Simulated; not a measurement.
# F8Cs2As2, PBE: a self-consistent calculation at fixed positions

Program: an electronic-structure code (development build), plane waves with its own PAW datasets. The cell is strained, with displaced atoms. It was generated, and needn't be a real material.

## Input

Lengths are in Å, energies in eV and positions fractional. Keys for the starting density, mixing and convergence are left out.

```yaml
crystal:
  lattice:
    - [6.537652, 0.030617, 0.039255]
    - [0.022614, 4.778984, 0.088306]
    - [-3.095028, 0.128072, 7.755135]
  atoms:
    - { symbol: F, position: [0.529212, 0.972743, 0.70085] }
    - { symbol: F, position: [0.44888, 0.470449, 0.294332] }
    - { symbol: Cs, position: [0.092695, 0.779461, 0.786322] }
    - { symbol: Cs, position: [0.908251, 0.303127, 0.226776] }
    - { symbol: F, position: [0.487403, 0.35433, 0.870675] }
    - { symbol: F, position: [0.515184, 0.874897, 0.127137] }
    - { symbol: As, position: [0.540075, 0.287763, 0.686844] }
    - { symbol: As, position: [0.450177, 0.807202, 0.314617] }
    - { symbol: F, position: [0.844608, 0.311734, 0.838609] }
    - { symbol: F, position: [0.150936, 0.822009, 0.163085] }
    - { symbol: F, position: [0.235915, 0.288821, 0.581771] }
    - { symbol: F, position: [0.754416, 0.784869, 0.400883] }
kpoints:
  mp_grid: { grid: [3, 4, 3], shift: [0.0, 0.5, 0.5] }
magnetization:
  spin_polarized: false
scf:
  occupations: { method: fermi_dirac, width: 0.0179 }
  lower_state_search: "off"
hamiltonian:
  pseudopotentials: { kind: paw }
  xc: pbe
basis:
  ecutwfc: 420
```

## Result

- Free energy: -27525.4619 eV per cell, -2293.7885 eV per atom (its zero depends on the PAW datasets)
- Energy extrapolated to zero smearing: -27525.4619 eV per cell
- Valence electrons: 104
- k-points at the start of the run: 18
- Spin: not polarised

Electrons near each atom are the smooth valence density's integral over a sphere (radii in Å: F 0.96, Cs 1.40, As 1.40). The spheres may overlap, only waves up to 11 Å⁻¹ are summed, and the values aren't ionic charges.

| Atom | Electrons |
|---|---|
| F 1 | 7.01 |
| F 2 | 6.86 |
| Cs 3 | 6.70 |
| Cs 4 | 6.70 |
| F 5 | 6.78 |
| F 6 | 6.75 |
| As 7 | 16.67 |
| As 8 | 15.82 |
| F 9 | 6.72 |
| F 10 | 6.72 |
| F 11 | 6.75 |
| F 12 | 6.74 |

Long-wave Fourier components of the smooth valence density, as its integral over the cell times exp(-iG·r), in electrons:

| h k l | d, Å | Re | Im |
|---|---|---|---|
| 0 0 1 | 7.770 | -6.84 | -0.75 |
| 1 0 0 | 6.085 | -31.6 | -1.43 |
| 1 0 -1 | 5.964 | 13.9 | 1.34 |
| 0 1 0 | 4.776 | 1.42 | -1.05 |
| 0 1 1 | 4.137 | 32.0 | -3.76 |
| 1 0 1 | 4.116 | 3.40 | 0.32 |
| 1 0 -2 | 4.005 | 26.1 | -0.78 |
| 0 1 -1 | 4.004 | -31.7 | 4.47 |
| 0 0 2 | 3.885 | -34.8 | 1.12 |
| 1 1 0 | 3.799 | 4.24 | 0.07 |
| 1 -1 -1 | 3.740 | -36.5 | -4.50 |
| 1 -1 0 | 3.717 | -8.67 | -1.76 |
| 1 1 -1 | 3.717 | 37.5 | -3.99 |
| 2 0 -1 | 3.268 | -5.82 | -2.22 |

This state isn't known to be the ground state.
